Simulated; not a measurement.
# N2Ni2O2P2, a composed functional: a self-consistent calculation at fixed positions

Program: an electronic-structure code (development build), plane waves with its own PAW datasets. The cell is a known structure type with other elements put in, at an estimated volume. It was generated, and needn't be a real material.

## Input

Lengths are in Å, energies in eV and positions fractional. Keys for the starting density, mixing and convergence are left out.

```yaml
crystal:
  lattice:
    - [3.479259, 0.0, 0.0]
    - [0.0, 3.479259, 0.0]
    - [0.0, 0.0, 6.965226]
  atoms:
    - { symbol: "N", position: [0.25, 0.25, 0.1531] }
    - { symbol: "N", position: [0.75, 0.75, 0.8469] }
    - { symbol: Ni, position: [0.75, 0.25, 0.5] }
    - { symbol: Ni, position: [0.25, 0.75, 0.5] }
    - { symbol: O, position: [0.75, 0.25, 0.0] }
    - { symbol: O, position: [0.25, 0.75, 0.0] }
    - { symbol: P, position: [0.25, 0.25, 0.626] }
    - { symbol: P, position: [0.75, 0.75, 0.374] }
kpoints:
  mp_grid: { grid: [5, 5, 3], shift: [0.0, 0.0, 0.5] }
magnetization:
  spin_polarized: false
scf:
  occupations: { method: fermi_dirac }
  lower_state_search: "off"
hamiltonian:
  pseudopotentials: { kind: paw }
  xc:
    exchange: { pbe: { weight: 1.0, kappa: 1.044, mu: 0.2759 } }
    correlation: lyp
basis:
  ecutwfc: 420
```

## Result

- Free energy: -15170.5289 eV per cell, -1896.3161 eV per atom (its zero depends on the PAW datasets)
- Energy extrapolated to zero smearing: -15170.4587 eV per cell
- Valence electrons: 68
- k-points at the start of the run: 12
- Spin: not polarised

Electrons near each atom are the smooth valence density's integral over a sphere (radii in Å: N 1.02, Ni 1.38, O 0.95, P 1.39). The spheres may overlap, only waves up to 11 Å⁻¹ are summed, and the values aren't ionic charges.

| Atom | Electrons |
|---|---|
| N 1 | 4.19 |
| N 2 | 4.19 |
| Ni 3 | 19.55 |
| Ni 4 | 19.55 |
| O 5 | 5.27 |
| O 6 | 5.27 |
| P 7 | 6.42 |
| P 8 | 6.42 |

Long-wave Fourier components of the smooth valence density, as its integral over the cell times exp(-iG·r), in electrons:

| h k l | d, Å | Re | Im |
|---|---|---|---|
| 0 0 1 | 6.965 | -23.1 | 0.00 |
| 0 0 2 | 3.483 | 35.9 | 0.00 |
| 0 1 1 | 3.112 | -2.71 | 0.00 |
| 0 1 -1 | 3.112 | 2.71 | 0.00 |
| 1 0 1 | 3.112 | -2.71 | 0.00 |
| 1 0 -1 | 3.112 | 2.71 | 0.00 |
| 0 1 2 | 2.461 | -7.01 | 0.00 |
| 0 1 -2 | 2.461 | 7.01 | 0.00 |
| 1 0 2 | 2.461 | -7.01 | 0.00 |
| 1 0 -2 | 2.461 | 7.01 | 0.00 |
| 1 1 0 | 2.460 | 24.5 | 0.00 |
| 1 -1 0 | 2.460 | -24.5 | 0.00 |
| 0 0 3 | 2.322 | -20.1 | 0.00 |
| 1 1 1 | 2.320 | -18.0 | 0.00 |

This state isn't known to be the ground state.
